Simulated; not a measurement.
# LaCu2Si2, PBE0: a self-consistent calculation at fixed positions

Program: an electronic-structure code (development build), plane waves with its own PAW datasets. The cell is a known structure type with other elements put in, at an estimated volume. It was generated, and needn't be a real material.

## Input

Lengths are in Å, energies in eV and positions fractional. Keys for the starting density, mixing and convergence are left out.

```yaml
crystal:
  lattice:
    - [0.0, 4.136476, 0.0]
    - [4.136476, 0.0, 0.0]
    - [2.068238, 2.068238, -5.008856]
  atoms:
    - { symbol: La, position: [0.0, 0.0, 0.0] }
    - { symbol: Cu, position: [0.75, 0.25, 0.5] }
    - { symbol: Cu, position: [0.25, 0.75, 0.5] }
    - { symbol: Si, position: [0.37939, 0.37939, 0.24122] }
    - { symbol: Si, position: [0.62061, 0.62061, 0.75878] }
kpoints:
  mp_grid: { grid: [3, 3, 3], shift: [0, 0, 0] }
magnetization:
  spin_polarized: false
scf:
  occupations: { method: fermi_dirac }
hamiltonian:
  pseudopotentials: { kind: paw }
  xc: pbe0
basis:
  ecutwfc: 420
```

## Result

The hybrid ran on the mesh above. Its free energy and density were then corrected to a 5×5×4 mesh, by adding the change that a PBE run showed between the two meshes.

- Free energy: -20778.0200 eV per cell, -4155.6040 eV per atom (its zero depends on the PAW datasets)
- Valence electrons: 57
- k-points at the start of the run: 6
- Spin: not polarised

Electrons near each atom are the smooth valence density's integral over a sphere (radii in Å: La 1.40, Cu 1.40, Si 1.40). The spheres may overlap, only waves up to 11 Å⁻¹ are summed, and the values aren't ionic charges.

| Atom | Electrons |
|---|---|
| La 1 | 8.31 |
| Cu 2 | 18.76 |
| Cu 3 | 18.76 |
| Si 4 | 3.56 |
| Si 5 | 3.56 |

Long-wave Fourier components of the smooth valence density, as its integral over the cell times exp(-iG·r), in electrons:

| h k l | d, Å | Re | Im |
|---|---|---|---|
| 0 0 1 | 5.009 | -26.6 | 0.00 |
| 0 1 0 | 3.823 | 2.94 | 0.00 |
| 0 1 1 | 3.823 | 2.94 | 0.00 |
| 1 0 0 | 3.823 | 2.94 | 0.00 |
| 1 0 1 | 3.823 | 2.94 | 0.00 |
| 1 1 1 | 2.925 | -23.2 | 0.00 |
| 1 -1 0 | 2.925 | -23.2 | 0.00 |
| 0 1 2 | 2.598 | 3.79 | 0.00 |
| 0 1 -1 | 2.598 | 3.79 | 0.00 |
| 1 0 2 | 2.598 | 3.79 | 0.00 |
| 1 0 -1 | 2.598 | 3.79 | 0.00 |
| 1 1 0 | 2.526 | 29.6 | 0.00 |
| 1 1 2 | 2.526 | 29.6 | 0.00 |
| 1 -1 1 | 2.526 | 29.6 | 0.00 |

This state isn't known to be the ground state.
